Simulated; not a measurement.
# K4Sb8, PBE: a self-consistent calculation at fixed positions

Program: an electronic-structure code (development build), plane waves with its own PAW datasets. The cell is a known structure type with other elements put in, at an estimated volume. It was generated, and needn't be a real material.

## Input

Lengths are in Å, energies in eV and positions fractional. Keys for the starting density, mixing and convergence are left out.

```yaml
crystal:
  lattice:
    - [7.050547, 0.0, 0.0]
    - [0.0, 7.050547, 0.0]
    - [0.0, 0.0, 7.050547]
  atoms:
    - { symbol: K, position: [0.0, 0.0, 0.0] }
    - { symbol: K, position: [0.5, 0.0, 0.5] }
    - { symbol: K, position: [0.5, 0.5, 0.0] }
    - { symbol: K, position: [0.0, 0.5, 0.5] }
    - { symbol: Sb, position: [0.371, 0.371, 0.371] }
    - { symbol: Sb, position: [0.129, 0.629, 0.871] }
    - { symbol: Sb, position: [0.871, 0.129, 0.629] }
    - { symbol: Sb, position: [0.629, 0.871, 0.129] }
    - { symbol: Sb, position: [0.629, 0.629, 0.629] }
    - { symbol: Sb, position: [0.871, 0.371, 0.129] }
    - { symbol: Sb, position: [0.129, 0.871, 0.371] }
    - { symbol: Sb, position: [0.371, 0.129, 0.871] }
kpoints:
  mp_grid: { grid: [3, 3, 3], shift: [0.5, 0.5, 0.5] }
magnetization:
  spin_polarized: false
scf:
  occupations: { method: fermi_dirac }
  lower_state_search: "off"
hamiltonian:
  pseudopotentials: { kind: paw }
  xc: pbe
basis:
  ecutwfc: 420
```

## Result

- Free energy: -58015.3876 eV per cell, -4834.6156 eV per atom (its zero depends on the PAW datasets)
- Energy extrapolated to zero smearing: -58015.1772 eV per cell
- Valence electrons: 156
- k-points at the start of the run: 4
- Spin: not polarised

Electrons near each atom are the smooth valence density's integral over a sphere (radii in Å: K 1.40, Sb 1.40). The spheres may overlap, only waves up to 11 Å⁻¹ are summed, and the values aren't ionic charges.

| Atom | Electrons |
|---|---|
| K 1 | 8.15 |
| K 2 | 8.15 |
| K 3 | 8.15 |
| K 4 | 8.15 |
| Sb 5 | 12.99 |
| Sb 6 | 12.99 |
| Sb 7 | 12.99 |
| Sb 8 | 12.99 |
| Sb 9 | 12.99 |
| Sb 10 | 12.99 |
| Sb 11 | 12.99 |
| Sb 12 | 12.99 |

Long-wave Fourier components of the smooth valence density, as its integral over the cell times exp(-iG·r), in electrons:

| h k l | d, Å | Re | Im |
|---|---|---|---|
| 1 1 1 | 4.071 | -3.42 | 0.00 |
| 1 1 -1 | 4.071 | -3.42 | 0.00 |
| 1 -1 1 | 4.071 | -3.42 | 0.00 |
| 1 -1 -1 | 4.071 | -3.42 | 0.00 |
| 0 0 2 | 3.525 | 18.8 | 0.00 |
| 0 2 0 | 3.525 | 18.8 | 0.00 |
| 2 0 0 | 3.525 | 18.8 | 0.00 |
| 0 2 1 | 3.153 | 53.2 | 0.00 |
| 0 2 -1 | 3.153 | -53.2 | 0.00 |
| 1 0 2 | 3.153 | 53.2 | 0.00 |
| 1 0 -2 | 3.153 | -53.2 | 0.00 |
| 2 1 0 | 3.153 | 53.2 | 0.00 |
| 2 -1 0 | 3.153 | -53.2 | 0.00 |
| 1 1 2 | 2.878 | -33.9 | 0.00 |

This state isn't known to be the ground state.
